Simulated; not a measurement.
# TmAs, PBE: a self-consistent calculation at fixed positions

Program: an electronic-structure code (development build), plane waves with its own PAW datasets. The cell is a known structure type with other elements put in, then strained and with its atoms displaced. It was generated, and needn't be a real material.

## Input

Lengths are in Å, energies in eV and positions fractional. Keys for the starting density, mixing and convergence are left out.

```yaml
crystal:
  lattice:
    - [-0.027207, 2.878839, 2.922867]
    - [2.845895, 0.009961, 2.885699]
    - [2.840107, 2.835884, 0.015748]
  atoms:
    - { symbol: Tm, position: [0.073153, 0.98145, 0.987749] }
    - { symbol: As, position: [0.499763, 0.485157, 0.463885] }
kpoints:
  mp_grid: { grid: [5, 6, 6], shift: [0.5, 0.0, 0.0] }
magnetization:
  spin_polarized: false
scf:
  occupations: { method: fermi_dirac, width: 0.1147 }
  lower_state_search: "off"
hamiltonian:
  pseudopotentials: { kind: paw }
  xc: pbe
basis:
  ecutwfc: 420
```

## Result

- Free energy: -17769.6458 eV per cell, -8884.8229 eV per atom (its zero depends on the PAW datasets)
- Energy extrapolated to zero smearing: -17769.4262 eV per cell
- Valence electrons: 38
- k-points at the start of the run: 92
- Spin: not polarised

Electrons near each atom are the smooth valence density's integral over a sphere (radii in Å: Tm 1.40, As 1.40). The spheres may overlap, only waves up to 11 Å⁻¹ are summed, and the values aren't ionic charges.

| Atom | Electrons |
|---|---|
| Tm 1 | 20.92 |
| As 2 | 14.26 |

Long-wave Fourier components of the smooth valence density, as its integral over the cell times exp(-iG·r), in electrons:

| h k l | d, Å | Re | Im |
|---|---|---|---|
| 1 0 0 | 3.353 | 4.11 | -7.46 |
| 1 1 1 | 3.311 | 5.80 | -7.81 |
| 0 1 0 | 3.296 | 5.76 | 0.93 |
| 0 0 1 | 3.287 | 6.04 | -1.15 |
| 1 1 0 | 2.896 | 24.3 | -4.23 |
| 0 1 1 | 2.856 | 24.3 | 6.01 |
| 1 0 1 | 2.852 | 23.6 | -3.45 |
| 2 1 1 | 2.051 | 15.8 | -5.56 |
| 1 0 -1 | 2.041 | 17.2 | -7.67 |
| 1 -1 0 | 2.030 | 17.0 | -7.06 |
| 1 2 1 | 2.026 | 18.2 | 1.16 |
| 0 1 -1 | 2.014 | 18.7 | -0.50 |
| 1 1 2 | 2.007 | 17.5 | 1.54 |
| 2 1 0 | 1.756 | 0.90 | -7.88 |

This state isn't known to be the ground state.
